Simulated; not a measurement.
# Pb2Fe2F4, r2SCAN +U: a self-consistent calculation at fixed positions

Program: an electronic-structure code (development build), plane waves with its own PAW datasets. The cell is a known structure type with other elements put in, at an estimated volume. It was generated, and needn't be a real material.

## Input

Lengths are in Å, energies in eV and positions fractional. Keys for the starting density, mixing and convergence are left out.

```yaml
crystal:
  lattice:
    - [4.07830261, 0.0, 3.55075847]
    - [0.0, 4.07830261, 0.0]
    - [4.07830261, 0.0, -3.55075847]
  atoms:
    - { symbol: Pb, position: [0.0, 0.5, 0.5] }
    - { symbol: Pb, position: [0.5, 0.5, 0.0] }
    - { symbol: Fe, position: [0.0, 0.0, 0.0] }
    - { symbol: Fe, position: [0.5, 0.0, 0.5] }
    - { symbol: F, position: [0.25, 0.0, 0.25] }
    - { symbol: F, position: [0.75, 0.0, 0.75] }
    - { symbol: F, position: [0.0, 0.5, 0.0] }
    - { symbol: F, position: [0.5, 0.5, 0.5] }
kpoints:
  mp_grid: { grid: [4, 5, 4], shift: [0.0, 0.0, 0.0] }
magnetization:
  spin_polarized: true
scf:
  occupations: { method: fermi_dirac }
hamiltonian:
  pseudopotentials: { kind: paw }
  xc: r2scan
  hubbard:
    projectors: all-electron-ortho-atomic
    sites: [{ species: Fe, l: d, u_eff: 1.78 }]
total_charge: 1
basis:
  ecutwfc: 500
```

## Result

- Free energy: -36061.0749 eV per cell, -4507.6344 eV per atom (its zero depends on the PAW datasets)
- Energy extrapolated to zero smearing: -36061.0296 eV per cell
- Valence electrons: 87
- k-points at the start of the run: 42 (the crystal's symmetry wasn't imposed)
- Spin: collinear
- Total spin moment of the cell: about 7.0 μB

Electrons near each atom are the smooth valence density's integral over a sphere (radii in Å: Pb 1.40, Fe 1.40, F 0.96). The spheres may overlap, only waves up to 11 Å⁻¹ are summed, and the values aren't ionic charges. The spin moments are the program's own, from other spheres that don't overlap.

| Atom | Electrons | Spin moment, μB |
|---|---|---|
| Pb 1 | 11.78 | -0.01 |
| Pb 2 | 11.78 | -0.01 |
| Fe 3 | 15.26 | 3.30 |
| Fe 4 | 15.26 | 3.30 |
| F 5 | 6.75 | 0.04 |
| F 6 | 6.75 | 0.04 |
| F 7 | 6.75 | 0.04 |
| F 8 | 6.75 | 0.04 |

Long-wave Fourier components of the smooth valence density, as its integral over the cell times exp(-iG·r), in electrons:

| h k l | d, Å | Re | Im |
|---|---|---|---|
| 1 0 1 | 4.078 | 6.94 | 0.00 |
| 0 1 0 | 4.078 | 6.96 | 0.00 |
| 1 0 -1 | 3.551 | 30.3 | 0.00 |
| 1 1 0 | 3.245 | 0.08 | 0.00 |
| 1 -1 0 | 3.245 | -0.08 | 0.00 |
| 0 1 1 | 3.245 | 0.08 | 0.00 |
| 0 1 -1 | 3.245 | -0.08 | 0.00 |
| 1 1 1 | 2.884 | 15.1 | 0.00 |
| 1 -1 1 | 2.884 | 15.1 | 0.00 |
| 0 0 2 | 2.678 | 34.3 | 0.00 |
| 1 1 -1 | 2.678 | 34.2 | 0.00 |
| 1 -1 -1 | 2.678 | 34.2 | 0.00 |
| 2 0 0 | 2.678 | 34.3 | 0.00 |
| 0 1 2 | 2.239 | -9.64 | 0.00 |

This state isn't known to be the ground state.
